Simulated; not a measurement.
# CaTl3, PBE with spin-orbit coupling: a self-consistent calculation at fixed positions

Program: an electronic-structure code (development build), plane waves with its own PAW datasets. The cell is strained, with displaced atoms. It was generated, and needn't be a real material.

## Input

Lengths are in Å, energies in eV and positions fractional. Keys for the starting density, mixing and convergence are left out.

```yaml
crystal:
  lattice:
    - [4.807171, -0.0252, -0.012237]
    - [-0.0252, 4.785829, -0.023193]
    - [-0.012237, -0.023193, 4.752299]
  atoms:
    - { symbol: Ca, position: [0.01737, 0.042512, 0.046271] }
    - { symbol: Tl, position: [0.961181, 0.487005, 0.5013] }
    - { symbol: Tl, position: [0.424788, 0.010645, 0.450366] }
    - { symbol: Tl, position: [0.415686, 0.526131, 0.014234] }
kpoints:
  mp_grid: { grid: [4, 4, 4], shift: [0.0, 0.0, 0.5] }
magnetization:
  noncollinear: true
  spin_orbit: true
scf:
  occupations: { method: gaussian, width: 0.0257 }
hamiltonian:
  pseudopotentials: { kind: paw_fr }
  xc: pbe
basis:
  ecutwfc: 420
```

## Result

- Free energy: -36257.0935 eV per cell, -9064.2734 eV per atom (its zero depends on the PAW datasets)
- Energy extrapolated to zero smearing: -36257.0930 eV per cell
- Valence electrons: 49
- k-points at the start of the run: 32
- Spin: spinor wavefunctions, with every site's spin moment under 0.01 μB

Electrons near each atom are the smooth valence density's integral over a sphere (radii in Å: Ca 1.40, Tl 1.40). The spheres may overlap, only waves up to 11 Å⁻¹ are summed, and the values aren't ionic charges.

| Atom | Electrons |
|---|---|
| Ca 1 | 8.52 |
| Tl 2 | 11.34 |
| Tl 3 | 11.38 |
| Tl 4 | 11.36 |

Long-wave Fourier components of the smooth valence density, as its integral over the cell times exp(-iG·r), in electrons:

| h k l | d, Å | Re | Im |
|---|---|---|---|
| 1 0 0 | 4.807 | -0.26 | -7.99 |
| 0 1 0 | 4.785 | -2.49 | -1.85 |
| 0 0 1 | 4.752 | -2.24 | -6.00 |
| 1 -1 0 | 3.409 | -2.36 | 0.65 |
| 0 1 -1 | 3.389 | -1.16 | 4.33 |
| 1 0 -1 | 3.388 | -0.20 | -4.13 |
| 1 1 0 | 3.374 | -1.60 | -5.07 |
| 1 0 1 | 3.371 | -3.53 | -2.08 |
| 0 1 1 | 3.356 | -2.17 | -2.62 |
| 1 -1 1 | 2.775 | 20.7 | 8.59 |
| 1 -1 -1 | 2.766 | 21.4 | 9.14 |
| 1 1 -1 | 2.765 | 22.9 | 4.95 |
| 1 1 1 | 2.737 | 20.5 | 4.54 |
| 2 0 0 | 2.404 | 14.5 | 10.1 |

This state isn't known to be the ground state.
